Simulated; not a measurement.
# Li8Sn4Cu4, a composed functional: a self-consistent calculation at fixed positions

Program: an electronic-structure code (development build), plane waves with its own PAW datasets. The cell is a slab in vacuum. It was generated, and needn't be a real material.

## Input

Lengths are in Å, energies in eV and positions fractional. Keys for the starting density, mixing and convergence are left out.

```yaml
crystal:
  lattice:
    - [4.451928, 0.0, 0.0]
    - [-2.229981, -3.863509, 0.0]
    - [0.0, 0.0, 30.65375299]
  atoms:
    - { symbol: Li, position: [0.544733, 0.472366, 0.27729068] }
    - { symbol: Li, position: [0.875145, 0.111583, 0.39596249] }
    - { symbol: Li, position: [0.209325, 0.788995, 0.51492839] }
    - { symbol: Li, position: [0.528518, 0.444594, 0.63399573] }
    - { symbol: Sn, position: [0.215792, 0.807013, 0.33764643] }
    - { symbol: Sn, position: [0.537263, 0.438502, 0.45642551] }
    - { symbol: Sn, position: [0.885381, 0.135086, 0.57434639] }
    - { symbol: Sn, position: [0.213295, 0.792931, 0.69180314] }
    - { symbol: Cu, position: [0.877597, 0.124299, 0.30720365] }
    - { symbol: Cu, position: [0.198752, 0.781132, 0.42560836] }
    - { symbol: Cu, position: [0.538243, 0.462393, 0.54401746] }
    - { symbol: Cu, position: [0.876258, 0.134345, 0.66624832] }
    - { symbol: Li, position: [0.532024, 0.449287, 0.36625093] }
    - { symbol: Li, position: [0.883438, 0.135883, 0.48671431] }
    - { symbol: Li, position: [0.222263, 0.799397, 0.60476217] }
    - { symbol: Li, position: [0.529354, 0.442032, 0.72270932] }
kpoints:
  mp_grid: { grid: [5, 5, 1], shift: [0.5, 0.0, 0.0] }
magnetization:
  spin_polarized: false
scf:
  occupations: { method: fermi_dirac }
  lower_state_search: "off"
hamiltonian:
  pseudopotentials: { kind: paw }
  xc: { exchange: r2scan, correlation: pbe }
efield:
  axis: 3
  dipole_correction: true
  amplitude: -0.238
basis:
  ecutwfc: 500
```

## Result

- Free energy: -52319.8192 eV per cell, -3269.9887 eV per atom (its zero depends on the PAW datasets)
- Energy extrapolated to zero smearing: -52319.7482 eV per cell
- Valence electrons: 156
- k-points at the start of the run: 13
- Spin: not polarised

Electrons near each atom are the smooth valence density's integral over a sphere (radii in Å: Li 1.40, Sn 1.40, Cu 1.40). The spheres may overlap, only waves up to 11 Å⁻¹ are summed, and the values aren't ionic charges.

| Atom | Electrons |
|---|---|
| Li 1 | 2.48 |
| Li 2 | 2.71 |
| Li 3 | 2.74 |
| Li 4 | 2.72 |
| Sn 5 | 12.34 |
| Sn 6 | 12.36 |
| Sn 7 | 12.33 |
| Sn 8 | 12.35 |
| Cu 9 | 18.40 |
| Cu 10 | 18.50 |
| Cu 11 | 18.52 |
| Cu 12 | 18.47 |
| Li 13 | 2.91 |
| Li 14 | 2.92 |
| Li 15 | 2.92 |
| Li 16 | 2.64 |

Long-wave Fourier components of the smooth valence density, as its integral over the cell times exp(-iG·r), in electrons:

| h k l | d, Å | Re | Im |
|---|---|---|---|
| 0 0 1 | 30.654 | -105 | -0.98 |
| 0 0 2 | 15.327 | 8.24 | 0.44 |
| 0 0 3 | 10.218 | 37.2 | 0.54 |
| 0 0 4 | 7.663 | -8.87 | 0.20 |
| 0 0 5 | 6.131 | -28.4 | -1.75 |
| 0 0 6 | 5.109 | 15.3 | -0.36 |
| 0 0 7 | 4.379 | 33.7 | 8.00 |
| 0 1 0 | 3.864 | 9.33 | -4.96 |
| 1 -1 0 | 3.859 | -5.50 | 8.91 |
| 1 0 0 | 3.856 | 10.5 | 0.97 |
| 0 1 1 | 3.833 | 10.1 | -1.10 |
| 0 1 -1 | 3.833 | -4.48 | 4.39 |
| 0 0 8 | 3.832 | -62.6 | -15.3 |
| 1 -1 1 | 3.829 | -5.37 | 5.96 |

This state isn't known to be the ground state.
